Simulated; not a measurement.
# SmTe, RPBE: a self-consistent calculation at fixed positions

Program: an electronic-structure code (development build), plane waves with its own PAW datasets. The cell matches entry 9008722 of the Crystallography Open Database, at 1.015 times its volume per atom.

## Input

Lengths are in Å, energies in eV and positions fractional. Keys for the starting density, mixing and convergence are left out.

```yaml
crystal:
  lattice:
    - [0.0, 3.31342073, 3.31342073]
    - [3.31342073, 0.0, 3.31342073]
    - [3.31342073, 3.31342073, 0.0]
  atoms:
    - { symbol: Sm, position: [0.0, 0.0, 0.0] }
    - { symbol: Te, position: [0.5, 0.5, 0.5] }
kpoints:
  mp_grid: { grid: [5, 5, 5], shift: [0.0, 0.0, 0.0] }
magnetization:
  spin_polarized: false
scf:
  occupations: { method: fermi_dirac }
  lower_state_search: "off"
hamiltonian:
  pseudopotentials: { kind: paw }
  xc: rpbe
basis:
  ecutwfc: 420
```

## Result

- Free energy: -15242.4405 eV per cell, -7621.2203 eV per atom (its zero depends on the PAW datasets)
- Energy extrapolated to zero smearing: -15242.0007 eV per cell
- Valence electrons: 32
- k-points at the start of the run: 10
- Spin: not polarised

Electrons near each atom are the smooth valence density's integral over a sphere (radii in Å: Sm 1.40, Te 1.40). The spheres may overlap, only waves up to 11 Å⁻¹ are summed, and the values aren't ionic charges.

| Atom | Electrons |
|---|---|
| Sm 1 | 13.64 |
| Te 2 | 14.19 |

Long-wave Fourier components of the smooth valence density, as its integral over the cell times exp(-iG·r), in electrons:

| h k l | d, Å | Re | Im |
|---|---|---|---|
| 0 1 0 | 3.826 | -0.76 | 0.00 |
| 1 0 0 | 3.826 | -0.76 | 0.00 |
| 1 1 1 | 3.826 | -0.76 | 0.00 |
| 0 0 1 | 3.826 | -0.76 | 0.00 |
| 0 1 1 | 3.313 | 19.7 | 0.00 |
| 1 0 1 | 3.313 | 19.7 | 0.00 |
| 1 1 0 | 3.313 | 19.7 | 0.00 |
| 0 1 -1 | 2.343 | 13.9 | 0.00 |
| 1 0 -1 | 2.343 | 13.9 | 0.00 |
| 1 1 2 | 2.343 | 13.9 | 0.00 |
| 1 2 1 | 2.343 | 13.9 | 0.00 |
| 1 -1 0 | 2.343 | 13.9 | 0.00 |
| 2 1 1 | 2.343 | 13.9 | 0.00 |
| 0 2 1 | 1.998 | -0.68 | 0.00 |

This state isn't known to be the ground state.
